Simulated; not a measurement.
# Pd4Th8, a composed functional: a self-consistent calculation at fixed positions

Program: an electronic-structure code (development build), plane waves with its own PAW datasets. The cell is strained, with displaced atoms. It was generated, and needn't be a real material.

## Input

Lengths are in Å, energies in eV and positions fractional. Keys for the starting density, mixing and convergence are left out.

```yaml
crystal:
  lattice:
    - [0.070612, 7.287474, 6.093399]
    - [3.633214, -3.573068, 3.002988]
    - [3.712181, 3.647858, -3.008151]
  atoms:
    - { symbol: Pd, position: [0.127873, 0.119362, 0.874235] }
    - { symbol: Pd, position: [0.624405, 0.625789, 0.380233] }
    - { symbol: Pd, position: [0.379893, 0.363072, 0.623097] }
    - { symbol: Pd, position: [0.874763, 0.877373, 0.133083] }
    - { symbol: Th, position: [0.33532, 0.83756, 0.491017] }
    - { symbol: Th, position: [0.836128, 0.320579, 0.986911] }
    - { symbol: Th, position: [0.079244, 0.265141, 0.414954] }
    - { symbol: Th, position: [0.580633, 0.772072, 0.923089] }
    - { symbol: Th, position: [0.164813, 0.670728, 0.005063] }
    - { symbol: Th, position: [0.662073, 0.169642, 0.520269] }
    - { symbol: Th, position: [0.428768, 0.246775, 0.076326] }
    - { symbol: Th, position: [0.915357, 0.73903, 0.577505] }
kpoints:
  mp_grid: { grid: [2, 3, 3], shift: [0.5, 0.5, 0.0] }
magnetization:
  spin_polarized: false
scf:
  occupations: { method: fermi_dirac }
  lower_state_search: "off"
hamiltonian:
  pseudopotentials: { kind: paw }
  xc: { exchange: pbe, correlation: vwn5 }
basis:
  ecutwfc: 420
```

## Result

- Free energy: -134833.1304 eV per cell, -11236.0942 eV per atom (its zero depends on the PAW datasets)
- Energy extrapolated to zero smearing: -134832.8906 eV per cell
- Valence electrons: 168
- k-points at the start of the run: 9
- Spin: not polarised

Electrons near each atom are the smooth valence density's integral over a sphere (radii in Å: Pd 1.40, Th 1.40). The spheres may overlap, only waves up to 11 Å⁻¹ are summed, and the values aren't ionic charges.

| Atom | Electrons |
|---|---|
| Pd 1 | 17.43 |
| Pd 2 | 17.44 |
| Pd 3 | 17.44 |
| Pd 4 | 17.43 |
| Th 5 | 8.63 |
| Th 6 | 8.63 |
| Th 7 | 8.62 |
| Th 8 | 8.65 |
| Th 9 | 8.62 |
| Th 10 | 8.65 |
| Th 11 | 8.65 |
| Th 12 | 8.64 |

Long-wave Fourier components of the smooth valence density, as the integral over the cell of the density times exp(-iG·r), in electrons:

| h k l | d, Å | Re | Im |
|---|---|---|---|
| 1 0 0 | 9.345 | -1.15 | 0.89 |
| 0 0 1 | 5.790 | -0.83 | 0.47 |
| 0 1 0 | 5.710 | 2.32 | -0.99 |
| 1 0 1 | 5.214 | 44.1 | -1.96 |
| 1 -1 0 | 5.108 | 42.5 | -1.70 |
| 1 0 -1 | 4.674 | 0.95 | 0.45 |
| 2 0 0 | 4.673 | 2.75 | -0.34 |
| 1 1 0 | 4.667 | -1.39 | 0.74 |
| 0 1 -1 | 4.621 | -0.53 | -0.94 |
| 1 -1 1 | 4.473 | 0.79 | 0.34 |
| 1 1 -1 | 3.876 | 1.22 | 0.73 |
| 2 0 1 | 3.874 | 0.42 | -1.49 |
| 2 -1 0 | 3.810 | -2.17 | 1.68 |
| 0 1 1 | 3.672 | 36.0 | 0.56 |

This state isn't known to be the ground state.
